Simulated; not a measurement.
# Ni2F4Au, PBE: a self-consistent calculation at fixed positions

Program: an electronic-structure code (development build), plane waves with its own PAW datasets. The cell is a crystal's, with a point defect. It was generated, and needn't be a real material.

## Input

Lengths are in Å, energies in eV and positions fractional. Keys for the starting density, mixing and convergence are left out.

```yaml
crystal:
  lattice:
    - [5.011248, 0.041284, 0.044682]
    - [0.041284, 4.84254, -0.055449]
    - [0.029626, -0.036766, 3.410137]
  atoms:
    - { symbol: Ni, position: [0.984378, 0.997845, 0.023214] }
    - { symbol: Ni, position: [0.500184, 0.497534, 0.424698] }
    - { symbol: F, position: [0.255533, 0.324286, 0.93376] }
    - { symbol: F, position: [0.200769, 0.774329, 0.542238] }
    - { symbol: F, position: [0.653057, 0.68586, 0.013066] }
    - { symbol: F, position: [0.783636, 0.238633, 0.473028] }
    - { symbol: Au, position: [0.065239, 0.535999, 0.255145] }
kpoints:
  mp_grid: { grid: [4, 4, 5], shift: [0.5, 0.0, 0.5] }
magnetization:
  spin_polarized: false
scf:
  occupations: { method: fermi_dirac }
  lower_state_search: "off"
hamiltonian:
  pseudopotentials: { kind: paw }
  xc: pbe
basis:
  ecutwfc: 420
```

## Result

- Free energy: -28048.7885 eV per cell, -4006.9698 eV per atom (its zero depends on the PAW datasets)
- Energy extrapolated to zero smearing: -28048.6119 eV per cell
- Valence electrons: 83
- k-points at the start of the run: 40
- Spin: not polarised

Electrons near each atom are the smooth valence density's integral over a sphere (radii in Å: Ni 1.38, F 0.96, Au 1.40). The spheres may overlap, only waves up to 11 Å⁻¹ are summed, and the values aren't ionic charges.

| Atom | Electrons |
|---|---|
| Ni 1 | 17.35 |
| Ni 2 | 18.09 |
| F 3 | 6.92 |
| F 4 | 7.05 |
| F 5 | 6.71 |
| F 6 | 6.73 |
| Au 7 | 19.59 |

Long-wave Fourier components of the smooth valence density, as its integral over the cell times exp(-iG·r), in electrons:

| h k l | d, Å | Re | Im |
|---|---|---|---|
| 1 0 0 | 5.010 | 13.7 | -5.56 |
| 0 1 0 | 4.841 | -19.0 | 3.60 |
| 1 1 0 | 3.511 | 21.5 | 7.61 |
| 1 -1 0 | 3.452 | 16.1 | 5.97 |
| 0 0 1 | 3.409 | 0.85 | -19.1 |
| 1 0 1 | 2.842 | 19.0 | -5.03 |
| 0 1 -1 | 2.817 | 17.3 | -13.0 |
| 1 0 -1 | 2.795 | 18.1 | 6.20 |
| 0 1 1 | 2.758 | 22.0 | 15.1 |
| 2 0 0 | 2.505 | 16.2 | -9.75 |
| 1 -1 1 | 2.461 | 20.6 | 7.56 |
| 1 1 -1 | 2.451 | -18.5 | -0.14 |
| 1 1 1 | 2.441 | -9.53 | -1.66 |
| 0 2 0 | 2.421 | 17.4 | -2.30 |

This state isn't known to be the ground state.
